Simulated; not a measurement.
# I2F2S4H8, revPBE: a self-consistent calculation at fixed positions

Program: an electronic-structure code (development build), plane waves with its own PAW datasets. The cell is a slab in vacuum. It was generated, and needn't be a real material.

## Input

Lengths are in Å, energies in eV and positions fractional. Keys for the starting density, mixing and convergence are left out.

```yaml
crystal:
  lattice:
    - [12.145229, 0.0, 0.0]
    - [0.893209, -7.372325, 0.0]
    - [0.0, 0.0, 13.017855]
  atoms:
    - { symbol: I, position: [0.19376, 0.541754, 0.037512] }
    - { symbol: I, position: [0.329454, 0.015338, 0.19295] }
    - { symbol: F, position: [0.066235, 0.963998, 0.111348] }
    - { symbol: F, position: [0.454236, 0.602743, 0.108514] }
    - { symbol: S, position: [0.897041, 0.928873, 0.041656] }
    - { symbol: S, position: [0.625906, 0.63878, 0.175712] }
    - { symbol: S, position: [0.509043, 0.316374, 0.049668] }
    - { symbol: S, position: [0.008221, 0.25001, 0.179853] }
    - { symbol: H, position: [0.90438, 0.777081, 0.028461] }
    - { symbol: H, position: [0.619375, 0.77682, 0.187765] }
    - { symbol: H, position: [0.852386, 0.959062, 0.102334] }
    - { symbol: H, position: [0.678975, 0.586077, 0.124762] }
    - { symbol: H, position: [0.447332, 0.253835, 0.053408] }
    - { symbol: H, position: [0.068321, 0.310188, 0.159113] }
    - { symbol: H, position: [0.572162, 0.212098, 0.074296] }
    - { symbol: H, position: [0.946696, 0.338779, 0.14693] }
kpoints:
  mp_grid: { grid: [2, 3, 1], shift: [0.5, 0.0, 0.0] }
magnetization:
  spin_polarized: false
scf:
  occupations: { method: gaussian, width: 0.0112 }
  lower_state_search: "off"
hamiltonian:
  pseudopotentials: { kind: paw }
  xc: revpbe
basis:
  ecutwfc: 420
```

## Result

- Free energy: -20372.4118 eV per cell, -1273.2757 eV per atom (its zero depends on the PAW datasets)
- Energy extrapolated to zero smearing: -20372.4095 eV per cell
- Valence electrons: 80
- k-points at the start of the run: 3
- Spin: not polarised

Electrons near each atom are the smooth valence density's integral over a sphere (radii in Å: I 1.40, F 0.96, S 1.32, H 0.66). The spheres may overlap, only waves up to 11 Å⁻¹ are summed, and the values aren't ionic charges.

| Atom | Electrons |
|---|---|
| I 1 | 14.92 |
| I 2 | 14.91 |
| F 3 | 6.51 |
| F 4 | 6.51 |
| S 5 | 6.14 |
| S 6 | 6.24 |
| S 7 | 6.26 |
| S 8 | 6.28 |
| H 9 | 1.01 |
| H 10 | 1.15 |
| H 11 | 1.26 |
| H 12 | 1.24 |
| H 13 | 1.32 |
| H 14 | 1.31 |
| H 15 | 1.11 |
| H 16 | 1.18 |

Long-wave Fourier components of the smooth valence density, as its integral over the cell times exp(-iG·r), in electrons:

| h k l | d, Å | Re | Im |
|---|---|---|---|
| 0 0 1 | 13.018 | 54.0 | -46.2 |
| 1 0 0 | 12.057 | -1.74 | -24.6 |
| 1 0 1 | 8.846 | -11.9 | -11.5 |
| 1 0 -1 | 8.846 | 15.8 | -20.8 |
| 0 1 0 | 7.372 | 0.65 | 3.54 |
| 1 1 0 | 6.656 | 5.48 | -1.82 |
| 0 0 2 | 6.509 | 7.81 | -48.3 |
| 0 1 1 | 6.415 | -6.15 | -4.41 |
| 0 1 -1 | 6.415 | -7.50 | 12.6 |
| 2 0 0 | 6.029 | 4.11 | 0.02 |
| 1 -1 0 | 5.978 | 8.25 | 1.59 |
| 1 1 1 | 5.926 | -8.69 | 12.8 |
| 1 1 -1 | 5.926 | 26.2 | 12.0 |
| 1 0 2 | 5.728 | -5.63 | -0.12 |

This state isn't known to be the ground state.
